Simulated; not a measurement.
# Rh2Mn5N2, r2SCAN: a self-consistent calculation at fixed positions

Program: an electronic-structure code (development build), plane waves with its own PAW datasets. The cell is a crystal's, with a point defect. It was generated, and needn't be a real material.

## Input

Lengths are in Å, energies in eV and positions fractional. Keys for the starting density, mixing and convergence are left out.

```yaml
crystal:
  lattice:
    - [4.0142, 0.002243, -4.008664]
    - [-0.000715, 4.012883, -0.002959]
    - [4.017474, -0.003674, 4.011937]
  atoms:
    - { symbol: Rh, position: [0.000529, 0.012419, 0.996916] }
    - { symbol: Rh, position: [0.493173, 0.0136, 0.498821] }
    - { symbol: Mn, position: [0.256138, 0.496878, 0.761811] }
    - { symbol: Mn, position: [0.742496, 0.491597, 0.25771] }
    - { symbol: Mn, position: [0.003551, 0.989833, 0.500548] }
    - { symbol: Mn, position: [0.495509, 0.024198, 0.997318] }
    - { symbol: Mn, position: [0.756586, 0.4885, 0.746196] }
    - { symbol: "N", position: [0.993807, 0.50221, 0.505263] }
    - { symbol: "N", position: [0.501228, 0.478745, 0.997546] }
kpoints:
  mp_grid: { grid: [3, 5, 3], shift: [0.5, 0.0, 0.5] }
magnetization:
  spin_polarized: false
scf:
  occupations: { method: fermi_dirac }
  lower_state_search: "off"
hamiltonian:
  pseudopotentials: { kind: paw }
  xc: r2scan
basis:
  ecutwfc: 500
```

## Result

- Free energy: -33113.4142 eV per cell, -3679.2682 eV per atom (its zero depends on the PAW datasets)
- Energy extrapolated to zero smearing: -33113.1273 eV per cell
- Valence electrons: 119
- k-points at the start of the run: 23
- Spin: not polarised

Electrons near each atom are the smooth valence density's integral over a sphere (radii in Å: Rh 1.40, Mn 1.40, N 1.02). The spheres may overlap, only waves up to 11 Å⁻¹ are summed, and the values aren't ionic charges.

| Atom | Electrons |
|---|---|
| Rh 1 | 15.99 |
| Rh 2 | 15.99 |
| Mn 3 | 14.60 |
| Mn 4 | 14.54 |
| Mn 5 | 14.56 |
| Mn 6 | 14.72 |
| Mn 7 | 14.73 |
| N 8 | 4.93 |
| N 9 | 4.98 |

Long-wave Fourier components of the smooth valence density, as its integral over the cell times exp(-iG·r), in electrons:

| h k l | d, Å | Re | Im |
|---|---|---|---|
| 0 0 1 | 5.678 | 0.01 | 13.9 |
| 1 0 0 | 5.673 | -0.57 | 12.1 |
| 1 0 1 | 4.016 | 5.95 | -0.60 |
| 0 1 0 | 4.013 | 5.84 | -5.42 |
| 1 0 -1 | 4.010 | -17.8 | -2.31 |
| 0 1 -1 | 3.279 | -0.55 | 7.75 |
| 1 1 0 | 3.277 | 1.65 | -8.96 |
| 0 1 1 | 3.275 | 0.39 | -13.3 |
| 1 -1 0 | 3.275 | -0.51 | -14.9 |
| 1 -1 1 | 2.839 | -3.03 | 1.91 |
| 0 0 2 | 2.839 | 16.7 | 2.70 |
| 1 1 -1 | 2.839 | 16.5 | 1.94 |
| 1 1 1 | 2.838 | -3.12 | 1.11 |
| 2 0 0 | 2.837 | 16.6 | 1.80 |

This state isn't known to be the ground state.
